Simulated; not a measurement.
# I6FeNb, a composed functional: a self-consistent calculation at fixed positions

Program: an electronic-structure code (development build), plane waves with its own PAW datasets. The cell is a known structure type with other elements put in, then strained and with its atoms displaced. It was generated, and needn't be a real material.

## Input

Lengths are in Å, energies in eV and positions fractional. Keys for the starting density, mixing and convergence are left out.

```yaml
crystal:
  lattice:
    - [8.046337, -0.006124, -0.001618]
    - [-4.028472, 7.046503, 0.023011]
    - [-4.026336, 2.373063, 7.022202]
  atoms:
    - { symbol: I, position: [0.343181, 0.258683, 0.261664] }
    - { symbol: I, position: [0.745364, 0.843633, 0.235853] }
    - { symbol: I, position: [0.17054, 0.655371, 0.268825] }
    - { symbol: I, position: [0.648448, 0.750424, 0.737068] }
    - { symbol: I, position: [0.263456, 0.179226, 0.753015] }
    - { symbol: I, position: [0.860533, 0.363348, 0.760481] }
    - { symbol: Fe, position: [0.987966, 0.001251, 0.995269] }
    - { symbol: Nb, position: [0.495197, 0.486649, 0.489359] }
kpoints:
  mp_grid: { grid: [3, 3, 3], shift: [0.0, 0.5, 0.5] }
magnetization:
  spin_polarized: false
scf:
  occupations: { method: fermi_dirac }
  lower_state_search: "off"
hamiltonian:
  pseudopotentials: { kind: paw }
  xc:
    exchange: { pbe: { weight: 1.0, kappa: 1.142, mu: 0.1015 } }
    correlation: lda
basis:
  ecutwfc: 420
```

## Result

- Free energy: -53756.9012 eV per cell, -6719.6127 eV per atom (its zero depends on the PAW datasets)
- Energy extrapolated to zero smearing: -53756.6501 eV per cell
- Valence electrons: 131
- k-points at the start of the run: 14
- Spin: not polarised

Electrons near each atom are the smooth valence density's integral over a sphere (radii in Å: I 1.40, Fe 1.40, Nb 1.40). The spheres may overlap, only waves up to 11 Å⁻¹ are summed, and the values aren't ionic charges.

| Atom | Electrons |
|---|---|
| I 1 | 15.06 |
| I 2 | 15.04 |
| I 3 | 15.05 |
| I 4 | 15.03 |
| I 5 | 15.05 |
| I 6 | 15.03 |
| Fe 7 | 14.87 |
| Nb 8 | 10.87 |

Long-wave Fourier components of the smooth valence density, as its integral over the cell times exp(-iG·r), in electrons:

| h k l | d, Å | Re | Im |
|---|---|---|---|
| 0 0 1 | 7.014 | 2.14 | -0.11 |
| 0 1 0 | 6.666 | -0.49 | -0.93 |
| 1 -1 -1 | 6.642 | 2.53 | 2.61 |
| 1 0 0 | 6.633 | 1.52 | -1.20 |
| 0 1 1 | 5.870 | 45.0 | -1.86 |
| 1 -1 0 | 5.814 | 44.1 | 4.22 |
| 1 0 -1 | 5.810 | 44.1 | 2.59 |
| 1 -1 -2 | 4.210 | 1.04 | 1.80 |
| 1 0 1 | 4.207 | 6.37 | 5.91 |
| 0 1 -1 | 4.202 | 6.16 | 0.46 |
| 1 -2 -1 | 4.058 | -7.22 | -3.88 |
| 1 1 0 | 4.053 | -13.0 | 2.95 |
| 2 -1 -1 | 4.023 | -9.66 | 3.14 |
| 0 1 2 | 3.623 | 12.4 | -4.39 |

This state isn't known to be the ground state.
